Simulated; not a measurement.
# Ga8Er2V4, PBE: a self-consistent calculation at fixed positions

Program: an electronic-structure code (development build), plane waves with its own PAW datasets. The cell is strained, with displaced atoms. It was generated, and needn't be a real material.

## Input

Lengths are in Å, energies in eV and positions fractional. Keys for the starting density, mixing and convergence are left out.

```yaml
crystal:
  lattice:
    - [-6.648436, 0.022763, 5.299654]
    - [3.333612, -3.300023, 2.647328]
    - [3.307164, 3.269889, 2.642694]
  atoms:
    - { symbol: Ga, position: [0.349656, 0.350411, 0.968908] }
    - { symbol: Ga, position: [0.848017, 0.793398, 0.480977] }
    - { symbol: Ga, position: [0.151182, 0.571078, 0.111336] }
    - { symbol: Ga, position: [0.664047, 0.071996, 0.686439] }
    - { symbol: Ga, position: [0.139461, 0.14791, 0.538414] }
    - { symbol: Ga, position: [0.632821, 0.648852, 0.039897] }
    - { symbol: Ga, position: [0.340812, 0.958772, 0.368001] }
    - { symbol: Ga, position: [0.833209, 0.416945, 0.820169] }
    - { symbol: Er, position: [0.010496, 0.99509, 0.016013] }
    - { symbol: Er, position: [0.508571, 0.483987, 0.509195] }
    - { symbol: V, position: [0.152487, 0.594436, 0.680163] }
    - { symbol: V, position: [0.585891, 0.100801, 0.134881] }
    - { symbol: V, position: [0.378226, 0.887335, 0.881771] }
    - { symbol: V, position: [0.859968, 0.371388, 0.349325] }
kpoints:
  mp_grid: { grid: [2, 4, 4], shift: [0.0, 0.0, 0.0] }
magnetization:
  spin_polarized: false
scf:
  occupations: { method: fermi_dirac }
  lower_state_search: "off"
hamiltonian:
  pseudopotentials: { kind: paw }
  xc: pbe
basis:
  ecutwfc: 420
```

## Result

- Free energy: -66088.4614 eV per cell, -4720.6044 eV per atom (its zero depends on the PAW datasets)
- Energy extrapolated to zero smearing: -66087.7854 eV per cell
- Valence electrons: 200
- k-points at the start of the run: 20
- Spin: not polarised

Electrons near each atom are the smooth valence density's integral over a sphere (radii in Å: Ga 1.40, Er 1.40, V 1.40). The spheres may overlap, only waves up to 11 Å⁻¹ are summed, and the values aren't ionic charges.

| Atom | Electrons |
|---|---|
| Ga 1 | 12.48 |
| Ga 2 | 12.16 |
| Ga 3 | 12.39 |
| Ga 4 | 12.38 |
| Ga 5 | 12.20 |
| Ga 6 | 12.26 |
| Ga 7 | 12.36 |
| Ga 8 | 12.41 |
| Er 9 | 20.12 |
| Er 10 | 20.16 |
| V 11 | 12.29 |
| V 12 | 12.33 |
| V 13 | 12.39 |
| V 14 | 12.05 |

Long-wave Fourier components of the smooth valence density, as its integral over the cell times exp(-iG·r), in electrons:

| h k l | d, Å | Re | Im |
|---|---|---|---|
| 1 0 0 | 8.288 | -4.65 | -2.43 |
| 0 1 0 | 5.161 | -1.89 | -3.48 |
| 0 0 1 | 5.130 | 5.50 | 5.21 |
| 1 -1 0 | 4.691 | 0.80 | -6.74 |
| 1 0 -1 | 4.653 | 4.06 | -7.21 |
| 2 0 0 | 4.144 | 6.44 | -4.02 |
| 0 1 1 | 4.138 | 11.3 | -0.78 |
| 1 1 0 | 4.125 | 10.2 | -2.53 |
| 1 0 1 | 4.120 | 4.66 | -6.18 |
| 1 -1 -1 | 4.084 | 1.05 | 11.4 |
| 2 -1 0 | 3.482 | 5.80 | 1.85 |
| 2 0 -1 | 3.461 | 3.64 | 2.35 |
| 1 1 1 | 3.410 | -4.19 | 9.21 |
| 2 -1 -1 | 3.322 | 3.45 | -3.18 |

This state isn't known to be the ground state.
